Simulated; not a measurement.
# As4Se6, PBE: a self-consistent calculation at fixed positions

Program: an electronic-structure code (development build), plane waves with its own PAW datasets. The cell is a known structure type with other elements put in, at an estimated volume. It was generated, and needn't be a real material.

## Input

Lengths are in Å, energies in eV and positions fractional. Keys for the starting density, mixing and convergence are left out.

```yaml
crystal:
  lattice:
    - [0.0, 3.796611, 0.0]
    - [6.778581, -1.898305, 0.0]
    - [0.824588, 0.0, -9.312779]
  atoms:
    - { symbol: As, position: [0.6129, 0.2258, 0.5596] }
    - { symbol: As, position: [0.3871, 0.7742, 0.4404] }
    - { symbol: As, position: [0.201, 0.402, 0.8592] }
    - { symbol: As, position: [0.799, 0.598, 0.1408] }
    - { symbol: Se, position: [0.0289, 0.0578, 0.7116] }
    - { symbol: Se, position: [0.9711, 0.9422, 0.2884] }
    - { symbol: Se, position: [0.778, 0.556, 0.6594] }
    - { symbol: Se, position: [0.222, 0.444, 0.3406] }
    - { symbol: Se, position: [0.3747, 0.7494, 0.9637] }
    - { symbol: Se, position: [0.6253, 0.2506, 0.0363] }
kpoints:
  mp_grid: { grid: [5, 3, 2], shift: [0.0, 0.5, 0.5] }
magnetization:
  spin_polarized: false
scf:
  occupations: { method: fermi_dirac, width: 0.0159 }
  lower_state_search: "off"
hamiltonian:
  pseudopotentials: { kind: paw }
  xc: pbe
basis:
  ecutwfc: 420
```

## Result

- Free energy: -52240.1476 eV per cell, -5224.0148 eV per atom (its zero depends on the PAW datasets)
- Energy extrapolated to zero smearing: -52240.1476 eV per cell
- Valence electrons: 156
- k-points at the start of the run: 15
- Spin: not polarised

Electrons near each atom are the smooth valence density's integral over a sphere (radii in Å: As 1.40, Se 1.40). The spheres may overlap, only waves up to 11 Å⁻¹ are summed, and the values aren't ionic charges.

| Atom | Electrons |
|---|---|
| As 1 | 13.82 |
| As 2 | 13.82 |
| As 3 | 13.77 |
| As 4 | 13.77 |
| Se 5 | 14.91 |
| Se 6 | 14.91 |
| Se 7 | 14.93 |
| Se 8 | 14.93 |
| Se 9 | 14.90 |
| Se 10 | 14.90 |

Long-wave Fourier components of the smooth valence density, as the integral over the cell of the density times exp(-iG·r), in electrons:

| h k l | d, Å | Re | Im |
|---|---|---|---|
| 0 0 1 | 9.313 | -2.44 | 0.00 |
| 0 1 0 | 6.752 | -18.3 | 0.00 |
| 0 1 1 | 5.711 | 6.97 | 0.00 |
| 0 1 -1 | 5.251 | -25.0 | 0.00 |
| 0 0 2 | 4.656 | 2.33 | 0.00 |
| 0 1 2 | 4.002 | -14.5 | 0.00 |
| 0 1 -2 | 3.684 | 4.93 | 0.00 |
| 1 0 0 | 3.655 | 0.86 | 0.00 |
| 1 -1 0 | 3.655 | 0.86 | 0.00 |
| 1 0 1 | 3.430 | -5.31 | 0.00 |
| 1 -1 -1 | 3.430 | -5.30 | 0.00 |
| 0 2 0 | 3.376 | -1.39 | 0.00 |
| 1 0 -1 | 3.375 | -3.73 | 0.00 |
| 1 -1 1 | 3.375 | -3.73 | 0.00 |

This state isn't known to be the ground state.
